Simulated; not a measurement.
# O14Mg4P3, a composed functional: a self-consistent calculation at fixed positions

Program: an electronic-structure code (development build), plane waves with its own PAW datasets. The cell is a crystal's, with a point defect. It was generated, and needn't be a real material.

## Input

Lengths are in Å, energies in eV and positions fractional. Keys for the starting density, mixing and convergence are left out.

```yaml
crystal:
  lattice:
    - [3.210556, 4.123128, -0.005269]
    - [3.211231, -4.123657, -0.001203]
    - [2.180022, 0.004118, -8.707761]
  atoms:
    - { symbol: O, position: [0.954489, 0.998947, 0.00223] }
    - { symbol: O, position: [0.995656, 0.030132, 0.490694] }
    - { symbol: O, position: [0.40004, 0.072854, 0.148837] }
    - { symbol: O, position: [0.36576, 0.056909, 0.652599] }
    - { symbol: O, position: [0.946839, 0.626183, 0.353496] }
    - { symbol: O, position: [0.916315, 0.603567, 0.849667] }
    - { symbol: O, position: [0.605509, 0.925917, 0.358628] }
    - { symbol: O, position: [0.616591, 0.906175, 0.874157] }
    - { symbol: O, position: [0.051949, 0.344905, 0.163903] }
    - { symbol: O, position: [0.132867, 0.375662, 0.636896] }
    - { symbol: Mg, position: [0.30613, 0.684995, 0.238528] }
    - { symbol: Mg, position: [0.318494, 0.713504, 0.745892] }
    - { symbol: Mg, position: [0.6855, 0.329649, 0.261909] }
    - { symbol: Mg, position: [0.721147, 0.358901, 0.741199] }
    - { symbol: P, position: [0.232242, 0.221696, 0.548605] }
    - { symbol: P, position: [0.786972, 0.809743, 0.441531] }
    - { symbol: P, position: [0.787403, 0.742592, 0.935617] }
    - { symbol: O, position: [0.386026, 0.378676, 0.37892] }
    - { symbol: O, position: [0.401115, 0.399188, 0.885907] }
    - { symbol: O, position: [0.562351, 0.604407, 0.109771] }
    - { symbol: O, position: [0.60449, 0.593793, 0.599773] }
kpoints:
  mp_grid: { grid: [4, 4, 2], shift: [0.0, 0.0, 0.5] }
magnetization:
  spin_polarized: false
scf:
  occupations: { method: methfessel_paxton, width: 0.053 }
  lower_state_search: "off"
hamiltonian:
  pseudopotentials: { kind: paw }
  xc:
    exchange: { pbe: { weight: 1.0, kappa: 1.125, mu: 0.2262 } }
    correlation: pbesol
total_charge: 1
basis:
  ecutwfc: 420
```

## Result

- Free energy: -17983.1330 eV per cell, -856.3397 eV per atom (its zero depends on the PAW datasets)
- Energy extrapolated to zero smearing: -17983.1317 eV per cell
- Valence electrons: 138
- k-points at the start of the run: 16
- Spin: not polarised

Electrons near each atom are the smooth valence density's integral over a sphere (radii in Å: O 0.95, Mg 1.40, P 1.39). The spheres may overlap, only waves up to 11 Å⁻¹ are summed, and the values aren't ionic charges.

| Atom | Electrons |
|---|---|
| O 1 | 5.50 |
| O 2 | 6.09 |
| O 3 | 5.27 |
| O 4 | 5.97 |
| O 5 | 5.83 |
| O 6 | 6.17 |
| O 7 | 5.96 |
| O 8 | 5.87 |
| O 9 | 5.31 |
| O 10 | 6.16 |
| Mg 11 | 10.11 |
| Mg 12 | 9.78 |
| Mg 13 | 9.90 |
| Mg 14 | 9.65 |
| P 15 | 10.29 |
| P 16 | 8.95 |
| P 17 | 9.76 |
| O 18 | 5.91 |
| O 19 | 5.35 |
| O 20 | 5.69 |
| O 21 | 5.84 |

Long-wave Fourier components of the smooth valence density, as its integral over the cell times exp(-iG·r), in electrons:

| h k l | d, Å | Re | Im |
|---|---|---|---|
| 0 0 1 | 8.706 | -5.35 | -0.28 |
| 0 1 0 | 4.971 | -15.3 | 3.31 |
| 1 0 0 | 4.969 | -14.5 | 2.12 |
| 1 0 1 | 4.731 | -1.09 | 5.63 |
| 0 1 1 | 4.730 | -2.27 | 4.01 |
| 0 0 2 | 4.353 | -22.8 | 2.45 |
| 1 -1 0 | 4.123 | 2.81 | 1.82 |
| 0 1 -1 | 3.996 | 1.76 | 6.56 |
| 1 0 -1 | 3.993 | -2.16 | 3.89 |
| 1 -1 1 | 3.728 | -0.07 | 3.83 |
| 1 -1 -1 | 3.725 | -5.25 | -0.06 |
| 1 0 2 | 3.646 | -0.82 | 7.04 |
| 0 1 2 | 3.644 | 8.77 | 0.71 |
| 1 1 1 | 3.189 | 7.96 | -1.67 |

This state isn't known to be the ground state.
